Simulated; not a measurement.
# SmBi, r2SCAN0: a self-consistent calculation at fixed positions

Program: an electronic-structure code (development build), plane waves with its own PAW datasets. The cell matches entry 9008715 of the Crystallography Open Database, at 1.042 times its volume per atom.

## Input

Lengths are in Å, energies in eV and positions fractional. Keys for the starting density, mixing and convergence are left out.

```yaml
crystal:
  lattice:
    - [0.0, 3.22487175, 3.22487175]
    - [3.22487175, 0.0, 3.22487175]
    - [3.22487175, 3.22487175, 0.0]
  atoms:
    - { symbol: Sm, position: [0.0, 0.0, 0.0], spin: 5.0 }
    - { symbol: Bi, position: [0.5, 0.5, 0.5] }
kpoints:
  mp_grid: { grid: [3, 3, 3], shift: [0, 0, 0] }
magnetization:
  spin_polarized: true
scf:
  occupations: { method: fermi_dirac }
hamiltonian:
  pseudopotentials: { kind: paw }
  xc: r2scan0
basis:
  ecutwfc: 500
```

## Result

The hybrid ran on the mesh above. Its free energy and density were then corrected to a 5×5×5 mesh, by adding the change that an r2SCAN run showed between the two meshes.

- Free energy: -20666.5212 eV per cell, -10333.2606 eV per atom (its zero depends on the PAW datasets)
- Valence electrons: 31
- Spin: collinear
- Total spin moment of the cell: about 5.3 μB

Electrons near each atom are the smooth valence density's integral over a sphere (radii in Å: Sm 1.40, Bi 1.40). The spheres may overlap, only waves up to 11 Å⁻¹ are summed, and the values aren't ionic charges. The spin moments are the program's own, from other spheres that don't overlap.

| Atom | Electrons | Spin moment, μB |
|---|---|---|
| Sm 1 | 13.46 | 5.18 |
| Bi 2 | 13.09 | -0.06 |

Long-wave Fourier components of the smooth valence density, as its integral over the cell times exp(-iG·r), in electrons:

| h k l | d, Å | Re | Im |
|---|---|---|---|
| 0 0 1 | 3.724 | 0.42 | 0.00 |
| 0 1 0 | 3.724 | 0.42 | 0.00 |
| 1 0 0 | 3.724 | 0.42 | 0.00 |
| 1 1 1 | 3.724 | 0.42 | 0.00 |
| 0 1 1 | 3.225 | 17.6 | 0.00 |
| 1 0 1 | 3.225 | 17.6 | 0.00 |
| 1 1 0 | 3.225 | 17.6 | 0.00 |
| 0 1 -1 | 2.280 | 11.6 | 0.00 |
| 1 0 -1 | 2.280 | 11.6 | 0.00 |
| 1 1 2 | 2.280 | 11.6 | 0.00 |
| 1 2 1 | 2.280 | 11.6 | 0.00 |
| 1 -1 0 | 2.280 | 11.6 | 0.00 |
| 2 1 1 | 2.280 | 11.6 | 0.00 |
| 0 1 2 | 1.945 | 0.77 | 0.00 |

This state isn't known to be the ground state. A hybrid can settle in a wrong state on a partly filled d or f shell, so these values are doubtful.
